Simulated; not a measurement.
# Mo2Cl6, a composed functional: a self-consistent calculation at fixed positions

Program: an electronic-structure code (development build), plane waves with its own PAW datasets. The cell is disordered. It was generated, and needn't be a real material.

## Input

Lengths are in Å, energies in eV and positions fractional. Keys for the starting density, mixing and convergence are left out.

```yaml
crystal:
  lattice:
    - [6.125009, -0.646843, 1.743934]
    - [-0.058585, 5.250666, 1.270952]
    - [-0.409206, 0.398348, 5.861909]
  atoms:
    - { symbol: Mo, position: [0.201732, 0.372542, 0.927049] }
    - { symbol: Mo, position: [0.332367, 0.799056, 0.341331] }
    - { symbol: Cl, position: [0.681896, 0.566266, 0.733268] }
    - { symbol: Cl, position: [0.552001, 0.349973, 0.218699] }
    - { symbol: Cl, position: [0.898998, 0.021492, 0.396966] }
    - { symbol: Cl, position: [0.998751, 0.894934, 0.837707] }
    - { symbol: Cl, position: [0.428359, 0.938882, 0.780436] }
    - { symbol: Cl, position: [0.904784, 0.564952, 0.297635] }
kpoints:
  mp_grid: { grid: [3, 4, 4], shift: [0.5, 0.5, 0.0] }
magnetization:
  spin_polarized: false
scf:
  occupations: { method: fermi_dirac }
  lower_state_search: "off"
hamiltonian:
  pseudopotentials: { kind: paw }
  xc:
    exchange: { pbe: { weight: 1.0, kappa: 1.134, mu: 0.1953 } }
    correlation: lda
basis:
  ecutwfc: 420
```

## Result

- Free energy: -16536.4445 eV per cell, -2067.0556 eV per atom (its zero depends on the PAW datasets)
- Energy extrapolated to zero smearing: -16536.1784 eV per cell
- Valence electrons: 70
- k-points at the start of the run: 24
- Spin: not polarised

Electrons near each atom are the smooth valence density's integral over a sphere (radii in Å: Mo 1.40, Cl 1.28). The spheres may overlap, only waves up to 11 Å⁻¹ are summed, and the values aren't ionic charges.

| Atom | Electrons |
|---|---|
| Mo 1 | 11.91 |
| Mo 2 | 11.94 |
| Cl 3 | 6.12 |
| Cl 4 | 6.12 |
| Cl 5 | 6.11 |
| Cl 6 | 6.14 |
| Cl 7 | 6.13 |
| Cl 8 | 6.10 |

Long-wave Fourier components of the smooth valence density, as the integral over the cell of the density times exp(-iG·r), in electrons:

| h k l | d, Å | Re | Im |
|---|---|---|---|
| 1 0 0 | 6.236 | -0.08 | -9.77 |
| 0 0 1 | 5.478 | 2.32 | -2.71 |
| 0 1 0 | 5.121 | -2.65 | 7.16 |
| 1 0 1 | 4.659 | 2.57 | -6.40 |
| 0 1 1 | 4.521 | -5.52 | -8.90 |
| 1 -1 0 | 4.193 | 0.14 | -1.28 |
| 1 1 1 | 3.817 | -9.85 | -2.83 |
| 1 1 0 | 3.758 | 1.93 | -3.63 |
| 1 0 -1 | 3.726 | 1.53 | -8.12 |
| 1 -1 -1 | 3.521 | 9.79 | -7.30 |
| 0 1 -1 | 3.262 | -8.32 | -10.1 |
| 1 -1 1 | 3.166 | 4.94 | 11.6 |
| 2 0 0 | 3.118 | -1.72 | 7.13 |
| 2 0 1 | 3.012 | 8.77 | -12.0 |

This state isn't known to be the ground state.
